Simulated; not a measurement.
# O2PrCu2, a composed functional +U: a self-consistent calculation at fixed positions

Program: an electronic-structure code (development build), plane waves with its own PAW datasets. The cell is a known structure type with other elements put in, then strained and with its atoms displaced. It was generated, and needn't be a real material.

## Input

Lengths are in Å, energies in eV and positions fractional. Keys for the starting density, mixing and convergence are left out.

```yaml
crystal:
  lattice:
    - [0.052727, 3.955216, -0.113645]
    - [3.758318, 0.052727, -0.042669]
    - [1.958787, 2.145835, -4.914635]
  atoms:
    - { symbol: O, position: [0.380723, 0.338614, 0.234496] }
    - { symbol: O, position: [0.604097, 0.608113, 0.77059] }
    - { symbol: Pr, position: [0.003756, 0.02001, 0.994747] }
    - { symbol: Cu, position: [0.731163, 0.24328, 0.512953] }
    - { symbol: Cu, position: [0.252535, 0.720794, 0.511877] }
kpoints:
  mp_grid: { grid: [5, 5, 4], shift: [0.5, 0.5, 0.5] }
magnetization:
  spin_polarized: false
scf:
  occupations: { method: fermi_dirac }
hamiltonian:
  pseudopotentials: { kind: paw }
  xc: { exchange: { pbe: 0.25, b88: 0.75 }, correlation: pbe }
  hubbard:
    projectors: all-electron-ortho-atomic
    sites:
      - { species: Cu, l: d, u_eff: 3.34 }
      - { species: Pr, l: f, u_eff: 4.43 }
basis:
  ecutwfc: 420
```

## Result

- Free energy: -21349.5918 eV per cell, -4269.9184 eV per atom (its zero depends on the PAW datasets)
- Energy extrapolated to zero smearing: -21349.5549 eV per cell
- Valence electrons: 63
- k-points at the start of the run: 50
- Spin: not polarised

Electrons near each atom are the smooth valence density's integral over a sphere (radii in Å: O 0.95, Pr 1.40, Cu 1.40). The spheres may overlap, only waves up to 11 Å⁻¹ are summed, and the values aren't ionic charges.

| Atom | Electrons |
|---|---|
| O 1 | 5.44 |
| O 2 | 5.45 |
| Pr 3 | 10.29 |
| Cu 4 | 18.49 |
| Cu 5 | 18.50 |

Eigenvalues of the Hubbard occupation matrices (for one spin):

- Pr 3 4f: 0.01 0.01 0.01 0.01 0.01 0.02 1.00
- Cu 4 3d: 0.97 0.98 0.98 0.98 0.99
- Cu 5 3d: 0.97 0.98 0.98 0.98 0.99

Long-wave Fourier components of the smooth valence density, as its integral over the cell times exp(-iG·r), in electrons:

| h k l | d, Å | Re | Im |
|---|---|---|---|
| 0 0 1 | 4.830 | -23.7 | 2.92 |
| 1 0 1 | 3.731 | 2.00 | -0.20 |
| 1 0 0 | 3.584 | -2.71 | -0.65 |
| 0 1 1 | 3.526 | 1.17 | -1.76 |
| 0 1 0 | 3.476 | -1.93 | -2.19 |
| 1 1 1 | 2.759 | -14.9 | -1.34 |
| 1 -1 0 | 2.687 | -14.6 | 1.20 |
| 1 0 2 | 2.569 | 7.37 | 0.44 |
| 0 1 2 | 2.471 | 5.52 | 0.33 |
| 1 1 2 | 2.455 | 31.9 | 0.16 |
| 1 0 -1 | 2.428 | 9.78 | 0.27 |
| 0 1 -1 | 2.420 | 10.4 | 0.63 |
| 0 0 2 | 2.415 | 22.4 | -3.58 |
| 1 -1 1 | 2.372 | 28.8 | -3.04 |

This state isn't known to be the ground state.
